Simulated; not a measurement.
# Ga2SiMn3Dy3, PBE: a self-consistent calculation at fixed positions

Program: an electronic-structure code (development build), plane waves with its own PAW datasets. The cell is strained, with displaced atoms. It was generated, and needn't be a real material.

## Input

Lengths are in Å, energies in eV and positions fractional. Keys for the starting density, mixing and convergence are left out.

```yaml
crystal:
  lattice:
    - [6.817241, 0.019266, -0.052301]
    - [-3.391936, 6.144978, -0.00099]
    - [-0.03193, -0.019133, 4.310465]
  atoms:
    - { symbol: Ga, position: [0.330565, 0.69006, 0.008776] }
    - { symbol: Ga, position: [0.671349, 0.327816, 0.985453] }
    - { symbol: Si, position: [0.988371, 0.986527, 0.460926] }
    - { symbol: Mn, position: [0.259872, 0.019288, 0.989523] }
    - { symbol: Mn, position: [0.748909, 0.738362, 0.021106] }
    - { symbol: Mn, position: [0.981128, 0.219195, 0.976418] }
    - { symbol: Dy, position: [0.548103, 0.98806, 0.498055] }
    - { symbol: Dy, position: [0.437979, 0.434788, 0.514342] }
    - { symbol: Dy, position: [0.023703, 0.55294, 0.523347] }
kpoints:
  mp_grid: { grid: [3, 3, 4], shift: [0.5, 0.0, 0.5] }
magnetization:
  spin_polarized: false
scf:
  occupations: { method: fermi_dirac }
  lower_state_search: "off"
hamiltonian:
  pseudopotentials: { kind: paw }
  xc: pbe
basis:
  ecutwfc: 420
```

## Result

- Free energy: -51702.8088 eV per cell, -5744.7565 eV per atom (its zero depends on the PAW datasets)
- Energy extrapolated to zero smearing: -51701.5933 eV per cell
- Valence electrons: 135
- k-points at the start of the run: 18
- Spin: not polarised

Electrons near each atom are the smooth valence density's integral over a sphere (radii in Å: Ga 1.40, Si 1.40, Mn 1.40, Dy 1.40). The spheres may overlap, only waves up to 11 Å⁻¹ are summed, and the values aren't ionic charges.

| Atom | Electrons |
|---|---|
| Ga 1 | 12.24 |
| Ga 2 | 12.24 |
| Si 3 | 3.16 |
| Mn 4 | 14.29 |
| Mn 5 | 14.22 |
| Mn 6 | 14.22 |
| Dy 7 | 17.95 |
| Dy 8 | 17.92 |
| Dy 9 | 17.95 |

Long-wave Fourier components of the smooth valence density, as its integral over the cell times exp(-iG·r), in electrons:

| h k l | d, Å | Re | Im |
|---|---|---|---|
| 0 1 0 | 6.154 | -6.88 | -0.56 |
| 1 0 0 | 5.977 | -11.3 | -2.11 |
| 1 -1 0 | 5.949 | -11.6 | 1.25 |
| 0 0 1 | 4.310 | 9.85 | 4.34 |
| 0 1 -1 | 3.545 | 10.3 | 1.89 |
| 1 0 -1 | 3.525 | 10.3 | 2.29 |
| 1 1 0 | 3.524 | -5.03 | -4.21 |
| 0 1 1 | 3.516 | 19.2 | -3.59 |
| 1 -2 0 | 3.507 | -2.92 | 1.37 |
| 1 -1 -1 | 3.505 | 11.6 | -1.26 |
| 1 -1 1 | 3.476 | 12.7 | -6.26 |
| 1 0 1 | 3.467 | 13.5 | 6.44 |
| 2 -1 0 | 3.408 | -6.24 | 9.26 |
| 0 2 0 | 3.077 | 10.9 | -3.15 |

This state isn't known to be the ground state.
